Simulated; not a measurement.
# HoTe, PBE: a self-consistent calculation at fixed positions

Program: an electronic-structure code (development build), plane waves with its own PAW datasets. The cell matches entry 1539383 of the Crystallography Open Database, at 0.991 times its volume per atom.

## Input

Lengths are in Å, energies in eV and positions fractional. Keys for the starting density, mixing and convergence are left out.

```yaml
crystal:
  lattice:
    - [0.0, 3.035873, 3.035873]
    - [3.035873, 0.0, 3.035873]
    - [3.035873, 3.035873, 0.0]
  atoms:
    - { symbol: Ho, position: [0.0, 0.0, 0.0] }
    - { symbol: Te, position: [0.5, 0.5, 0.5] }
kpoints:
  mp_grid: { grid: [5, 5, 5], shift: [0.0, 0.0, 0.0] }
magnetization:
  spin_polarized: false
scf:
  occupations: { method: fermi_dirac }
  lower_state_search: "off"
hamiltonian:
  pseudopotentials: { kind: paw }
  xc: pbe
basis:
  ecutwfc: 420
```

## Result

- Free energy: -18300.0850 eV per cell, -9150.0425 eV per atom (its zero depends on the PAW datasets)
- Energy extrapolated to zero smearing: -18299.7442 eV per cell
- Valence electrons: 37
- k-points at the start of the run: 10
- Spin: not polarised

Electrons near each atom are the smooth valence density's integral over a sphere (radii in Å: Ho 1.40, Te 1.40). The spheres may overlap, only waves up to 11 Å⁻¹ are summed, and the values aren't ionic charges.

| Atom | Electrons |
|---|---|
| Ho 1 | 19.01 |
| Te 2 | 14.33 |

Long-wave Fourier components of the smooth valence density, as its integral over the cell times exp(-iG·r), in electrons:

| h k l | d, Å | Re | Im |
|---|---|---|---|
| 0 0 1 | 3.506 | 4.27 | 0.00 |
| 0 1 0 | 3.506 | 4.27 | 0.00 |
| 1 0 0 | 3.506 | 4.27 | 0.00 |
| 1 1 1 | 3.506 | 4.27 | 0.00 |
| 0 1 1 | 3.036 | 23.2 | 0.00 |
| 1 0 1 | 3.036 | 23.2 | 0.00 |
| 1 1 0 | 3.036 | 23.2 | 0.00 |
| 0 1 -1 | 2.147 | 16.8 | 0.00 |
| 1 0 -1 | 2.147 | 16.8 | 0.00 |
| 1 1 2 | 2.147 | 16.8 | 0.00 |
| 1 2 1 | 2.147 | 16.8 | 0.00 |
| 1 -1 0 | 2.147 | 16.8 | 0.00 |
| 2 1 1 | 2.147 | 16.8 | 0.00 |
| 0 1 2 | 1.831 | 3.23 | 0.00 |

This state isn't known to be the ground state.
